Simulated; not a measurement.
# Cs8W4, r2SCAN: a self-consistent calculation at fixed positions

Program: an electronic-structure code (development build), plane waves with its own PAW datasets. The cell matches entry 2107022 of the Crystallography Open Database, at 1.007 times its volume per atom.

## Input

Lengths are in Å, energies in eV and positions fractional. Keys for the starting density, mixing and convergence are left out.

```yaml
crystal:
  lattice:
    - [6.61241922, 0.0, 0.0]
    - [0.0, 11.67245327, 0.0]
    - [0.0, 0.0, 8.53160425]
  atoms:
    - { symbol: Cs, position: [0.25, 0.709, 0.99] }
    - { symbol: Cs, position: [0.25, 0.791, 0.49] }
    - { symbol: Cs, position: [0.75, 0.291, 0.01] }
    - { symbol: Cs, position: [0.75, 0.209, 0.51] }
    - { symbol: Cs, position: [0.25, 0.42, 0.671] }
    - { symbol: Cs, position: [0.25, 0.08, 0.171] }
    - { symbol: Cs, position: [0.75, 0.58, 0.329] }
    - { symbol: Cs, position: [0.75, 0.92, 0.829] }
    - { symbol: W, position: [0.25, 0.418, 0.226] }
    - { symbol: W, position: [0.25, 0.082, 0.726] }
    - { symbol: W, position: [0.75, 0.582, 0.774] }
    - { symbol: W, position: [0.75, 0.918, 0.274] }
kpoints:
  mp_grid: { grid: [3, 2, 2], shift: [0.0, 0.5, 0.5] }
magnetization:
  spin_polarized: false
scf:
  occupations: { method: fermi_dirac, width: 0.033 }
  lower_state_search: "off"
hamiltonian:
  pseudopotentials: { kind: paw }
  xc: r2scan
basis:
  ecutwfc: 500
```

## Result

- Free energy: -87044.2610 eV per cell, -7253.6884 eV per atom (its zero depends on the PAW datasets)
- Energy extrapolated to zero smearing: -87044.2509 eV per cell
- Valence electrons: 128
- k-points at the start of the run: 2
- Spin: not polarised

Electrons near each atom are the smooth valence density's integral over a sphere (radii in Å: Cs 1.40, W 1.40). The spheres may overlap, only waves up to 11 Å⁻¹ are summed, and the values aren't ionic charges.

| Atom | Electrons |
|---|---|
| Cs 1 | 6.67 |
| Cs 2 | 6.67 |
| Cs 3 | 6.67 |
| Cs 4 | 6.67 |
| Cs 5 | 6.68 |
| Cs 6 | 6.68 |
| Cs 7 | 6.68 |
| Cs 8 | 6.68 |
| W 9 | 12.01 |
| W 10 | 12.01 |
| W 11 | 12.01 |
| W 12 | 12.01 |

Long-wave Fourier components of the smooth valence density, as its integral over the cell times exp(-iG·r), in electrons:

| h k l | d, Å | Re | Im |
|---|---|---|---|
| 0 1 1 | 6.888 | -1.90 | 0.00 |
| 0 1 -1 | 6.888 | -1.90 | 0.00 |
| 0 2 0 | 5.836 | 15.7 | 0.00 |
| 1 1 0 | 5.753 | -10.8 | 0.00 |
| 1 -1 0 | 5.753 | 10.8 | 0.00 |
| 0 2 1 | 4.817 | 20.5 | 0.00 |
| 0 2 -1 | 4.817 | -20.5 | 0.00 |
| 1 1 1 | 4.770 | 19.4 | 0.00 |
| 1 1 -1 | 4.770 | -19.4 | 0.00 |
| 1 -1 1 | 4.770 | 19.4 | 0.00 |
| 1 -1 -1 | 4.770 | -19.4 | 0.00 |
| 0 0 2 | 4.266 | -29.5 | 0.00 |
| 0 1 2 | 4.007 | -15.0 | 0.00 |
| 0 1 -2 | 4.007 | 15.0 | 0.00 |

This state isn't known to be the ground state.
